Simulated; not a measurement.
# IHgO4Bi2, PBE: a self-consistent calculation at fixed positions

Program: an electronic-structure code (development build), plane waves with its own PAW datasets. The cell is a known structure type with other elements put in, then strained and with its atoms displaced. It was generated, and needn't be a real material.

## Input

Lengths are in Å, energies in eV and positions fractional. Keys for the starting density, mixing and convergence are left out.

```yaml
crystal:
  lattice:
    - [3.940656, -0.097821, -0.013961]
    - [-0.097821, 3.883788, -0.002722]
    - [-0.034348, -0.006696, 9.539511]
  atoms:
    - { symbol: I, position: [0.01123, 0.005473, 0.496939] }
    - { symbol: Hg, position: [0.9928, 0.995215, 0.000157] }
    - { symbol: O, position: [0.504138, 0.00364, 0.858153] }
    - { symbol: O, position: [0.992592, 0.508851, 0.858065] }
    - { symbol: O, position: [0.481441, 0.998377, 0.138247] }
    - { symbol: O, position: [0.982123, 0.495473, 0.133003] }
    - { symbol: Bi, position: [0.514007, 0.488577, 0.737009] }
    - { symbol: Bi, position: [0.483067, 0.504837, 0.258622] }
kpoints:
  mp_grid: { grid: [5, 5, 2], shift: [0.5, 0.5, 0.5] }
magnetization:
  spin_polarized: false
scf:
  occupations: { method: fermi_dirac, width: 0.0818 }
  lower_state_search: "off"
hamiltonian:
  pseudopotentials: { kind: paw }
  xc: pbe
basis:
  ecutwfc: 420
```

## Result

- Free energy: -48384.3830 eV per cell, -6048.0479 eV per atom (its zero depends on the PAW datasets)
- Energy extrapolated to zero smearing: -48384.3129 eV per cell
- Valence electrons: 91
- k-points at the start of the run: 25
- Spin: not polarised

Electrons near each atom are the smooth valence density's integral over a sphere (radii in Å: I 1.40, Hg 1.40, O 0.95, Bi 1.40). The spheres may overlap, only waves up to 11 Å⁻¹ are summed, and the values aren't ionic charges.

| Atom | Electrons |
|---|---|
| I 1 | 15.13 |
| Hg 2 | 18.49 |
| O 3 | 5.58 |
| O 4 | 5.57 |
| O 5 | 5.58 |
| O 6 | 5.56 |
| Bi 7 | 12.71 |
| Bi 8 | 12.68 |

Long-wave Fourier components of the smooth valence density, as its integral over the cell times exp(-iG·r), in electrons:

| h k l | d, Å | Re | Im |
|---|---|---|---|
| 0 0 1 | 9.539 | 16.1 | -0.05 |
| 0 0 2 | 4.770 | 4.11 | -0.25 |
| 1 0 0 | 3.937 | 7.54 | -0.04 |
| 0 1 0 | 3.880 | 7.55 | -0.30 |
| 1 0 -1 | 3.648 | 6.13 | 1.83 |
| 1 0 1 | 3.630 | 1.91 | 1.56 |
| 0 1 -1 | 3.596 | 3.05 | 1.21 |
| 0 1 1 | 3.592 | 4.51 | 0.59 |
| 0 0 3 | 3.180 | -10.1 | -1.45 |
| 1 0 -2 | 3.047 | 38.9 | -0.79 |
| 1 0 2 | 3.026 | 38.5 | 0.74 |
| 0 1 -2 | 3.012 | 38.2 | -0.53 |
| 0 1 2 | 3.007 | 37.5 | 1.14 |
| 1 -1 0 | 2.835 | 18.9 | -1.57 |

This state isn't known to be the ground state.
